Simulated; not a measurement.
# Tm2SO2, LDA: a self-consistent calculation at fixed positions

Program: an electronic-structure code (development build), plane waves with its own PAW datasets. The cell matches entry 8104155 of the Crystallography Open Database, at 1.002 times its volume per atom.

## Input

Lengths are in Å, energies in eV and positions fractional. Keys for the starting density, mixing and convergence are left out.

```yaml
crystal:
  lattice:
    - [3.74566553, 0.0, 0.0]
    - [-1.87283277, 3.24383842, 0.0]
    - [0.0, 0.0, 6.52764527]
  atoms:
    - { symbol: Tm, position: [0.3333, 0.6667, 0.2818] }
    - { symbol: Tm, position: [0.6667, 0.3333, 0.7182] }
    - { symbol: S, position: [0.0, 0.0, 0.0] }
    - { symbol: O, position: [0.3333, 0.6667, 0.629] }
    - { symbol: O, position: [0.6667, 0.3333, 0.371] }
kpoints:
  mp_grid: { grid: [6, 6, 3], shift: [0.0, 0.0, 0.5] }
magnetization:
  spin_polarized: false
scf:
  occupations: { method: fermi_dirac }
  lower_state_search: "off"
hamiltonian:
  pseudopotentials: { kind: paw }
  xc: lda
basis:
  ecutwfc: 420
```

## Result

- Free energy: -27353.4531 eV per cell, -5470.6906 eV per atom (its zero depends on the PAW datasets)
- Energy extrapolated to zero smearing: -27353.0632 eV per cell
- Valence electrons: 64
- k-points at the start of the run: 34
- Spin: not polarised

Electrons near each atom are the smooth valence density's integral over a sphere (radii in Å: Tm 1.40, S 1.32, O 0.95). The spheres may overlap, only waves up to 11 Å⁻¹ are summed, and the values aren't ionic charges.

| Atom | Electrons |
|---|---|
| Tm 1 | 21.05 |
| Tm 2 | 21.05 |
| S 3 | 5.32 |
| O 4 | 5.67 |
| O 5 | 5.67 |

Long-wave Fourier components of the smooth valence density, as its integral over the cell times exp(-iG·r), in electrons:

| h k l | d, Å | Re | Im |
|---|---|---|---|
| 0 0 1 | 6.528 | -11.0 | 0.00 |
| 0 0 2 | 3.264 | -27.8 | 0.00 |
| 1 -1 0 | 3.244 | -18.2 | 0.00 |
| 0 1 0 | 3.244 | -18.2 | 0.00 |
| 1 0 0 | 3.244 | -18.2 | 0.00 |
| 1 -1 1 | 2.905 | 29.2 | 0.00 |
| 1 -1 -1 | 2.905 | -12.0 | 0.00 |
| 0 1 1 | 2.905 | 29.2 | 0.00 |
| 0 1 -1 | 2.905 | -12.0 | 0.00 |
| 1 0 1 | 2.905 | -12.0 | 0.00 |
| 1 0 -1 | 2.905 | 29.2 | 0.00 |
| 1 -1 2 | 2.301 | 11.0 | 0.00 |
| 1 -1 -2 | 2.301 | 16.2 | 0.00 |
| 0 1 2 | 2.301 | 11.0 | 0.00 |

This state isn't known to be the ground state.
